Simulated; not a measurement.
# S7RbP2In, r2SCAN: a self-consistent calculation at fixed positions

Program: an electronic-structure code (development build), plane waves with its own PAW datasets. The cell is a known structure type with other elements put in, at an estimated volume, with no exact symmetry. It was generated, and needn't be a real material.

## Input

Lengths are in Å, energies in eV and positions fractional. Keys for the starting density, mixing and convergence are left out.

```yaml
crystal:
  lattice:
    - [4.63624189, 5.26094244, -0.07563286]
    - [4.56449042, -5.19795733, -0.05554685]
    - [1.1214787, 0.01960771, -6.38476077]
  atoms:
    - { symbol: S, position: [0.707976, 0.630292, 0.306087] }
    - { symbol: S, position: [0.371391, 0.286645, 0.714979] }
    - { symbol: S, position: [0.887237, 0.523432, 0.80086] }
    - { symbol: S, position: [0.482525, 0.099685, 0.182746] }
    - { symbol: Rb, position: [0.923194, 0.087316, 0.494954] }
    - { symbol: P, position: [0.953692, 0.637369, 0.088884] }
    - { symbol: P, position: [0.357526, 0.047087, 0.921247] }
    - { symbol: In, position: [0.502015, 0.502181, 0.99167] }
    - { symbol: S, position: [0.023979, 0.966458, 0.987711] }
    - { symbol: S, position: [0.168594, 0.520336, 0.249887] }
    - { symbol: S, position: [0.479869, 0.826106, 0.740563] }
kpoints:
  mp_grid: { grid: [3, 3, 3], shift: [0.0, 0.0, 0.5] }
magnetization:
  spin_polarized: false
scf:
  occupations: { method: fermi_dirac }
  lower_state_search: "off"
hamiltonian:
  pseudopotentials: { kind: paw }
  xc: r2scan
basis:
  ecutwfc: 500
```

## Result

- Free energy: -16754.9682 eV per cell, -1523.1789 eV per atom (its zero depends on the PAW datasets)
- Energy extrapolated to zero smearing: -16754.9682 eV per cell
- Valence electrons: 74
- k-points at the start of the run: 14
- Spin: not polarised

Electrons near each atom are the smooth valence density's integral over a sphere (radii in Å: S 1.32, Rb 1.40, P 1.39, In 1.40). The spheres may overlap, only waves up to 11 Å⁻¹ are summed, and the values aren't ionic charges.

| Atom | Electrons |
|---|---|
| S 1 | 5.34 |
| S 2 | 5.48 |
| S 3 | 5.23 |
| S 4 | 5.35 |
| Rb 5 | 7.44 |
| P 6 | 4.98 |
| P 7 | 5.16 |
| In 8 | 11.21 |
| S 9 | 5.28 |
| S 10 | 5.31 |
| S 11 | 5.25 |

Long-wave Fourier components of the smooth valence density, as its integral over the cell times exp(-iG·r), in electrons:

| h k l | d, Å | Re | Im |
|---|---|---|---|
| 1 0 0 | 6.882 | -7.04 | -0.23 |
| 0 1 0 | 6.796 | -7.08 | 0.94 |
| 0 0 1 | 6.368 | 16.0 | 0.93 |
| 1 -1 0 | 5.229 | 11.6 | -5.68 |
| 1 0 1 | 5.053 | -7.72 | -9.20 |
| 0 1 1 | 5.005 | -6.78 | 7.35 |
| 1 1 0 | 4.519 | 0.20 | -0.75 |
| 1 0 -1 | 4.370 | -11.9 | -0.64 |
| 0 1 -1 | 4.356 | -11.0 | 1.19 |
| 1 1 1 | 4.061 | 8.34 | 1.68 |
| 1 -1 1 | 4.048 | 5.15 | -10.2 |
| 1 -1 -1 | 4.034 | 3.79 | -12.4 |
| 2 0 0 | 3.441 | 17.4 | 9.44 |
| 1 1 -1 | 3.398 | -2.03 | 0.26 |

This state isn't known to be the ground state.
